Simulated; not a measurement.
# Pt7Sb4La3, a composed functional: a self-consistent calculation at fixed positions

Program: an electronic-structure code (development build), plane waves with its own PAW datasets. The cell is a known structure type with other elements put in, at an estimated volume. It was generated, and needn't be a real material.

## Input

Lengths are in Å, energies in eV and positions fractional. Keys for the starting density, mixing and convergence are left out.

```yaml
crystal:
  lattice:
    - [0.0, 4.318249, 0.0]
    - [8.288186, -2.159124, 0.0]
    - [-1.757045, 2.159124, -8.134727]
  atoms:
    - { symbol: Pt, position: [0.01438, 0.70719, 0.67843] }
    - { symbol: Pt, position: [0.98562, 0.29281, 0.32157] }
    - { symbol: Sb, position: [0.17082, 0.31664, 0.975] }
    - { symbol: Sb, position: [0.82918, 0.68336, 0.025] }
    - { symbol: Pt, position: [0.37646, 0.59916, 0.84624] }
    - { symbol: Pt, position: [0.62354, 0.40084, 0.15376] }
    - { symbol: La, position: [0.17458, 0.66246, 0.3133] }
    - { symbol: La, position: [0.82542, 0.33754, 0.6867] }
    - { symbol: Pt, position: [0.5, 0.5, 0.5] }
    - { symbol: La, position: [0.5, 0.0, 0.0] }
    - { symbol: Sb, position: [0.36204, 0.13328, 0.4092] }
    - { symbol: Sb, position: [0.63796, 0.86672, 0.5908] }
    - { symbol: Pt, position: [0.16957, 0.06637, 0.72723] }
    - { symbol: Pt, position: [0.83043, 0.93363, 0.27277] }
kpoints:
  mp_grid: { grid: [5, 3, 3], shift: [0.5, 0.5, 0.5] }
magnetization:
  spin_polarized: false
scf:
  occupations: { method: fermi_dirac }
  lower_state_search: "off"
hamiltonian:
  pseudopotentials: { kind: paw }
  xc:
    exchange: { pbe: { weight: 1.0, kappa: 0.656, mu: 0.2264 } }
    correlation: lyp
basis:
  ecutwfc: 420
```

## Result

- Free energy: -132274.8181 eV per cell, -9448.2013 eV per atom (its zero depends on the PAW datasets)
- Energy extrapolated to zero smearing: -132274.6947 eV per cell
- Valence electrons: 219
- k-points at the start of the run: 23
- Spin: not polarised

Electrons near each atom are the smooth valence density's integral over a sphere (radii in Å: Pt 1.40, Sb 1.40, La 1.40). The spheres may overlap, only waves up to 11 Å⁻¹ are summed, and the values aren't ionic charges.

| Atom | Electrons |
|---|---|
| Pt 1 | 17.09 |
| Pt 2 | 17.09 |
| Sb 3 | 13.40 |
| Sb 4 | 13.40 |
| Pt 5 | 17.17 |
| Pt 6 | 17.17 |
| La 7 | 8.33 |
| La 8 | 8.33 |
| Pt 9 | 17.00 |
| La 10 | 8.22 |
| Sb 11 | 13.29 |
| Sb 12 | 13.29 |
| Pt 13 | 17.12 |
| Pt 14 | 17.12 |

Long-wave Fourier components of the smooth valence density, as its integral over the cell times exp(-iG·r), in electrons:

| h k l | d, Å | Re | Im |
|---|---|---|---|
| 0 0 1 | 8.135 | -10.9 | 0.00 |
| 0 1 0 | 8.101 | -15.4 | 0.00 |
| 0 1 -1 | 6.463 | 11.2 | 0.00 |
| 0 1 1 | 5.216 | -35.3 | 0.00 |
| 1 0 0 | 4.096 | 3.10 | 0.00 |
| 1 -1 1 | 4.096 | 3.10 | 0.00 |
| 0 0 2 | 4.067 | -11.6 | 0.00 |
| 0 2 0 | 4.051 | 0.86 | 0.00 |
| 1 0 1 | 3.990 | 28.3 | 0.00 |
| 1 -1 0 | 3.990 | 28.3 | 0.00 |
| 0 1 -2 | 3.988 | -33.0 | 0.00 |
| 0 2 -1 | 3.976 | -34.5 | 0.00 |
| 1 0 -1 | 3.397 | -20.2 | 0.00 |
| 1 -1 2 | 3.397 | -20.2 | 0.00 |

This state isn't known to be the ground state.
